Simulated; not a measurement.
# La2Tl4, a composed functional: a self-consistent calculation at fixed positions

Program: an electronic-structure code (development build), plane waves with its own PAW datasets. The cell is a known structure type with other elements put in, at an estimated volume. It was generated, and needn't be a real material.

## Input

Lengths are in Å, energies in eV and positions fractional. Keys for the starting density, mixing and convergence are left out.

```yaml
crystal:
  lattice:
    - [0.0, 4.660122, 4.660122]
    - [4.660122, 0.0, 4.660122]
    - [4.660122, 4.660122, 0.0]
  atoms:
    - { symbol: La, position: [0.0, 0.0, 0.0] }
    - { symbol: La, position: [0.25, 0.25, 0.25] }
    - { symbol: Tl, position: [0.625, 0.625, 0.625] }
    - { symbol: Tl, position: [0.125, 0.625, 0.625] }
    - { symbol: Tl, position: [0.625, 0.625, 0.125] }
    - { symbol: Tl, position: [0.625, 0.125, 0.625] }
kpoints:
  mp_grid: { grid: [4, 4, 4], shift: [0.0, 0.0, 0.0] }
magnetization:
  spin_polarized: false
scf:
  occupations: { method: tetrahedron }
  lower_state_search: "off"
hamiltonian:
  pseudopotentials: { kind: paw }
  xc: { exchange: { pbe: 0.11, rpw86: 0.89 }, correlation: vwn5 }
basis:
  ecutwfc: 420
```

## Result

- Free energy: -59191.4260 eV per cell, -9865.2377 eV per atom (its zero depends on the PAW datasets)
- Valence electrons: 74
- k-points at the start of the run: 8
- Spin: not polarised

Electrons near each atom are the smooth valence density's integral over a sphere (radii in Å: La 1.40, Tl 1.40). The spheres may overlap, only waves up to 11 Å⁻¹ are summed, and the values aren't ionic charges.

| Atom | Electrons |
|---|---|
| La 1 | 8.15 |
| La 2 | 8.15 |
| Tl 3 | 11.33 |
| Tl 4 | 11.33 |
| Tl 5 | 11.33 |
| Tl 6 | 11.33 |

Long-wave Fourier components of the smooth valence density, as its integral over the cell times exp(-iG·r), in electrons:

| h k l | d, Å | Re | Im |
|---|---|---|---|
| 0 0 1 | 5.381 | -7.23 | 7.23 |
| 0 1 0 | 5.381 | -7.23 | 7.23 |
| 1 0 0 | 5.381 | -7.23 | 7.23 |
| 1 1 1 | 5.381 | -7.23 | -7.23 |
| 0 1 -1 | 3.295 | 9.04 | 0.00 |
| 1 0 -1 | 3.295 | 9.04 | 0.00 |
| 1 1 2 | 3.295 | 9.04 | 0.00 |
| 1 2 1 | 3.295 | 9.04 | 0.00 |
| 1 -1 0 | 3.295 | 9.04 | 0.00 |
| 2 1 1 | 3.295 | 9.04 | 0.00 |
| 1 1 -1 | 2.810 | 12.7 | -12.7 |
| 1 2 0 | 2.810 | 12.7 | 12.7 |
| 2 1 0 | 2.810 | 12.7 | 12.7 |
| 2 2 1 | 2.810 | 12.7 | -12.7 |

This state isn't known to be the ground state.
